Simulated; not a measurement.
# Br2FRb4, r2SCAN: a self-consistent calculation at fixed positions

Program: an electronic-structure code (development build), plane waves with its own PAW datasets. The cell is a known structure type with other elements put in, then strained and with its atoms displaced. It was generated, and needn't be a real material.

## Input

Lengths are in Å, energies in eV and positions fractional. Keys for the starting density, mixing and convergence are left out.

```yaml
crystal:
  lattice:
    - [0.018995, 5.553805, -0.012108]
    - [5.564787, 0.018995, -0.020404]
    - [2.824218, 2.805583, -8.814685]
  atoms:
    - { symbol: Br, position: [0.377363, 0.313455, 0.283434] }
    - { symbol: Br, position: [0.636248, 0.637206, 0.728503] }
    - { symbol: F, position: [0.022136, 0.942451, 0.03232] }
    - { symbol: Rb, position: [0.141924, 0.115093, 0.722967] }
    - { symbol: Rb, position: [0.855667, 0.831014, 0.330456] }
    - { symbol: Rb, position: [0.519452, 0.985822, 0.993541] }
    - { symbol: Rb, position: [0.020022, 0.526279, 0.997635] }
kpoints:
  mp_grid: { grid: [4, 4, 2], shift: [0.5, 0.5, 0.5] }
magnetization:
  spin_polarized: false
scf:
  occupations: { method: cold, width: 0.017 }
  lower_state_search: "off"
hamiltonian:
  pseudopotentials: { kind: paw }
  xc: r2scan
basis:
  ecutwfc: 500
```

## Result

- Free energy: -19516.6292 eV per cell, -2788.0899 eV per atom (its zero depends on the PAW datasets)
- Energy extrapolated to zero smearing: -19516.6293 eV per cell
- Valence electrons: 57
- k-points at the start of the run: 16
- Spin: not polarised

Electrons near each atom are the smooth valence density's integral over a sphere (radii in Å: Br 1.40, F 0.96, Rb 1.40). The spheres may overlap, only waves up to 11 Å⁻¹ are summed, and the values aren't ionic charges.

| Atom | Electrons |
|---|---|
| Br 1 | 6.05 |
| Br 2 | 6.07 |
| F 3 | 6.74 |
| Rb 4 | 7.46 |
| Rb 5 | 7.46 |
| Rb 6 | 7.47 |
| Rb 7 | 7.49 |

Long-wave Fourier components of the smooth valence density, as its integral over the cell times exp(-iG·r), in electrons:

| h k l | d, Å | Re | Im |
|---|---|---|---|
| 0 0 1 | 8.798 | 15.2 | -0.02 |
| 0 1 1 | 5.317 | 5.46 | 1.95 |
| 1 0 1 | 5.303 | 6.73 | -3.04 |
| 0 1 0 | 5.295 | 8.82 | 4.56 |
| 1 0 0 | 5.290 | 7.36 | -0.56 |
| 0 0 2 | 4.399 | 0.08 | 1.86 |
| 0 1 2 | 4.052 | 2.37 | 3.79 |
| 1 0 2 | 4.042 | 2.89 | -0.99 |
| 1 0 -1 | 4.024 | 3.28 | -1.36 |
| 0 1 -1 | 4.022 | 3.51 | 2.73 |
| 1 1 1 | 3.944 | 14.9 | 2.32 |
| 1 -1 0 | 3.918 | 13.7 | -5.48 |
| 1 1 2 | 3.610 | -9.02 | 0.60 |
| 1 1 0 | 3.588 | -8.07 | 2.40 |

This state isn't known to be the ground state.
